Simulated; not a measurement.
# Pt4Hg2Se6, r2SCAN: a self-consistent calculation at fixed positions

Program: an electronic-structure code (development build), plane waves with its own PAW datasets. The cell is a slab in vacuum. It was generated, and needn't be a real material.

## Input

Lengths are in Å, energies in eV and positions fractional. Keys for the starting density, mixing and convergence are left out.

```yaml
crystal:
  lattice:
    - [8.795428, 0.0, 0.0]
    - [0.177523, -7.299603, 0.0]
    - [0.0, 0.0, 19.89912458]
  atoms:
    - { symbol: Pt, position: [0.736604, 0.005767, 0.5533624] }
    - { symbol: Pt, position: [0.723754, 0.509615, 0.55260345] }
    - { symbol: Pt, position: [0.405662, 0.038106, 0.44799383] }
    - { symbol: Pt, position: [0.405717, 0.506214, 0.4406437] }
    - { symbol: Hg, position: [0.420954, 0.34224, 0.56738297] }
    - { symbol: Hg, position: [0.069906, 0.684201, 0.54969871] }
    - { symbol: Se, position: [0.141902, 0.813546, 0.42715447] }
    - { symbol: Se, position: [0.396767, 0.806488, 0.53542542] }
    - { symbol: Se, position: [0.131809, 0.371347, 0.43108579] }
    - { symbol: Se, position: [0.696345, 0.166005, 0.46035052] }
    - { symbol: Se, position: [0.717622, 0.653522, 0.4638745] }
    - { symbol: Se, position: [0.057486, 0.166171, 0.57284553] }
kpoints:
  mp_grid: { grid: [2, 3, 1], shift: [0.0, 0.0, 0.0] }
magnetization:
  spin_polarized: false
scf:
  occupations: { method: fermi_dirac, width: 0.1099 }
  lower_state_search: "off"
hamiltonian:
  pseudopotentials: { kind: paw }
  xc: r2scan
efield:
  axis: 3
  dipole_correction: true
basis:
  ecutwfc: 500
```

## Result

- Free energy: -110659.4577 eV per cell, -9221.6215 eV per atom (its zero depends on the PAW datasets)
- Energy extrapolated to zero smearing: -110659.1707 eV per cell
- Valence electrons: 208
- k-points at the start of the run: 4
- Spin: not polarised

Electrons near each atom are the smooth valence density's integral over a sphere (radii in Å: Pt 1.40, Hg 1.40, Se 1.40). The spheres may overlap, only waves up to 11 Å⁻¹ are summed, and the values aren't ionic charges.

| Atom | Electrons |
|---|---|
| Pt 1 | 16.81 |
| Pt 2 | 17.08 |
| Pt 3 | 16.67 |
| Pt 4 | 16.62 |
| Hg 5 | 18.45 |
| Hg 6 | 18.40 |
| Se 7 | 14.68 |
| Se 8 | 14.77 |
| Se 9 | 14.63 |
| Se 10 | 15.02 |
| Se 11 | 15.34 |
| Se 12 | 14.57 |

Long-wave Fourier components of the smooth valence density, as the integral over the cell of the density times exp(-iG·r), in electrons:

| h k l | d, Å | Re | Im |
|---|---|---|---|
| 0 0 1 | 19.899 | -193 | 2.98 |
| 0 0 2 | 9.950 | 151 | -5.37 |
| 1 0 0 | 8.793 | -17.7 | -10.8 |
| 1 0 1 | 8.043 | 8.07 | 11.6 |
| 1 0 -1 | 8.043 | 27.5 | 4.38 |
| 0 1 0 | 7.300 | -10.6 | 1.87 |
| 0 1 1 | 6.853 | 13.3 | -2.36 |
| 0 1 -1 | 6.853 | 5.77 | -3.99 |
| 0 0 3 | 6.633 | -92.5 | 6.77 |
| 1 0 2 | 6.589 | -1.05 | -7.55 |
| 1 0 -2 | 6.589 | -34.6 | 6.46 |
| 0 1 2 | 5.886 | -12.1 | 5.33 |
| 0 1 -2 | 5.886 | -1.17 | 7.89 |
| 1 1 0 | 5.685 | 6.68 | 14.5 |

This state isn't known to be the ground state.
